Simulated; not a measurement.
# Al8UCr4, revPBE: a self-consistent calculation at fixed positions

Program: an electronic-structure code (development build), plane waves with its own PAW datasets. The cell matches entry 1523292 of the Crystallography Open Database, at 1.009 times its volume per atom.

## Input

Lengths are in Å, energies in eV and positions fractional. Keys for the starting density, mixing and convergence are left out.

```yaml
crystal:
  lattice:
    - [0.0, 0.0, 5.112548]
    - [4.45846, -4.45846, 2.556274]
    - [4.45846, 4.45846, -2.556274]
  atoms:
    - { symbol: Al, position: [0.0, 0.3435, 0.3435] }
    - { symbol: Al, position: [0.3435, 0.6565, 0.3435] }
    - { symbol: Al, position: [0.0, 0.6565, 0.6565] }
    - { symbol: Al, position: [0.6565, 0.3435, 0.6565] }
    - { symbol: U, position: [0.0, 0.0, 0.0] }
    - { symbol: Al, position: [0.5, 0.784, 0.784] }
    - { symbol: Al, position: [0.284, 0.216, 0.784] }
    - { symbol: Al, position: [0.5, 0.216, 0.216] }
    - { symbol: Al, position: [0.716, 0.784, 0.216] }
    - { symbol: Cr, position: [0.5, 0.0, 0.5] }
    - { symbol: Cr, position: [0.5, 0.5, 0.0] }
    - { symbol: Cr, position: [0.0, 0.0, 0.5] }
    - { symbol: Cr, position: [0.0, 0.5, 0.0] }
kpoints:
  mp_grid: { grid: [4, 3, 3], shift: [0.0, 0.0, 0.0] }
magnetization:
  spin_polarized: false
scf:
  occupations: { method: gaussian, width: 0.0684 }
  lower_state_search: "off"
hamiltonian:
  pseudopotentials: { kind: paw }
  xc: revpbe
basis:
  ecutwfc: 420
```

## Result

- Free energy: -31946.3218 eV per cell, -2457.4094 eV per atom (its zero depends on the PAW datasets)
- Energy extrapolated to zero smearing: -31946.3058 eV per cell
- Valence electrons: 94
- k-points at the start of the run: 14
- Spin: not polarised

Electrons near each atom are the smooth valence density's integral over a sphere (radii in Å: Al 1.40, U 1.40, Cr 1.40). The spheres may overlap, only waves up to 11 Å⁻¹ are summed, and the values aren't ionic charges.

| Atom | Electrons |
|---|---|
| Al 1 | 2.23 |
| Al 2 | 2.23 |
| Al 3 | 2.23 |
| Al 4 | 2.23 |
| U 5 | 10.83 |
| Al 6 | 2.41 |
| Al 7 | 2.41 |
| Al 8 | 2.41 |
| Al 9 | 2.41 |
| Cr 10 | 13.61 |
| Cr 11 | 13.61 |
| Cr 12 | 13.61 |
| Cr 13 | 13.61 |

Long-wave Fourier components of the smooth valence density, as the integral over the cell of the density times exp(-iG·r), in electrons:

| h k l | d, Å | Re | Im |
|---|---|---|---|
| 0 0 1 | 6.305 | 8.25 | 0.00 |
| 0 1 0 | 6.305 | 8.25 | 0.00 |
| 0 1 1 | 4.458 | -35.3 | 0.00 |
| 0 1 -1 | 4.458 | -35.3 | 0.00 |
| 1 0 0 | 4.435 | 6.62 | 0.00 |
| 1 0 -1 | 4.435 | 6.62 | 0.00 |
| 1 1 0 | 4.435 | 6.62 | 0.00 |
| 1 1 -1 | 4.435 | 6.62 | 0.00 |
| 0 0 2 | 3.153 | 41.3 | 0.00 |
| 0 2 0 | 3.153 | 41.3 | 0.00 |
| 1 0 1 | 3.144 | 5.49 | 0.00 |
| 1 0 -2 | 3.144 | 5.49 | 0.00 |
| 1 1 1 | 3.144 | 5.49 | 0.00 |
| 1 1 -2 | 3.144 | 5.49 | 0.00 |

This state isn't known to be the ground state. Spin polarisation was switched off, and a magnetic state may lie much lower.
